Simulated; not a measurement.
# C4H6, r2SCAN: a self-consistent calculation at fixed positions

Program: an electronic-structure code (development build), plane waves with its own PAW datasets. The system is an isolated atom, molecule or cluster in a periodic box.

## Input

Lengths are in Å, energies in eV and positions fractional. Keys for the starting density, mixing and convergence are left out.

```yaml
crystal:
  lattice:
    - [10.908537, 0.0, 0.0]
    - [0.0, 12.752416, 0.0]
    - [0.0, 0.0, 10.870141]
  atoms:
    - { symbol: C, position: [0.585071433, 0.618089577, 0.539700467] }
    - { symbol: C, position: [0.521538477, 0.568724991, 0.460658434] }
    - { symbol: C, position: [0.446777064, 0.470363696, 0.507692717] }
    - { symbol: C, position: [0.497056882, 0.374236118, 0.484924335] }
    - { symbol: H, position: [0.636430259, 0.688999019, 0.509896233] }
    - { symbol: H, position: [0.581105022, 0.599864893, 0.635146052] }
    - { symbol: H, position: [0.520703447, 0.586832835, 0.364853948] }
    - { symbol: H, position: [0.363569741, 0.481167804, 0.560648676] }
    - { symbol: H, position: [0.440986271, 0.311000981, 0.516213812] }
    - { symbol: H, position: [0.578452263, 0.366676523, 0.435215867] }
kpoints:
  mp_grid: { grid: [1, 1, 1], shift: [0.0, 0.0, 0.0] }
magnetization:
  spin_polarized: false
scf:
  occupations: { method: fixed }
  lower_state_search: "off"
hamiltonian:
  pseudopotentials: { kind: paw }
  xc: r2scan
basis:
  ecutwfc: 500
```

## Result

- Free energy: -1101.0937 eV per cell, -110.1094 eV per atom (its zero depends on the PAW datasets)
- Valence electrons: 22
- k-points at the start of the run: 1
- Spin: not polarised

Electrons near each atom are the smooth valence density's integral over a sphere (radii in Å: C 1.06, H 0.66). The spheres may overlap, only waves up to 11 Å⁻¹ are summed, and the values aren't ionic charges.

| Atom | Electrons |
|---|---|
| C 1 | 4.73 |
| C 2 | 4.69 |
| C 3 | 4.46 |
| C 4 | 4.58 |
| H 5 | 0.85 |
| H 6 | 0.90 |
| H 7 | 0.90 |
| H 8 | 0.88 |
| H 9 | 0.90 |
| H 10 | 0.93 |

Long-wave Fourier components of the smooth valence density, as its integral over the cell times exp(-iG·r), in electrons:

| h k l | d, Å | Re | Im |
|---|---|---|---|
| 0 1 0 | 12.752 | -16.9 | 0.99 |
| 1 0 0 | 10.909 | -19.4 | 1.85 |
| 0 0 1 | 10.870 | -20.1 | -0.03 |
| 1 1 0 | 8.290 | 12.2 | -1.27 |
| 1 -1 0 | 8.290 | 17.8 | -0.41 |
| 0 1 1 | 8.273 | 14.7 | -0.49 |
| 0 1 -1 | 8.273 | 16.1 | -0.70 |
| 1 0 1 | 7.700 | 17.5 | -1.22 |
| 1 0 -1 | 7.700 | 17.9 | -1.87 |
| 1 1 1 | 6.591 | -10.5 | -0.20 |
| 1 1 -1 | 6.591 | -11.7 | 1.66 |
| 1 -1 1 | 6.591 | -16.7 | 0.81 |
| 1 -1 -1 | 6.591 | -15.8 | 0.29 |
| 0 2 0 | 6.376 | 6.06 | -1.89 |

This state isn't known to be the ground state.
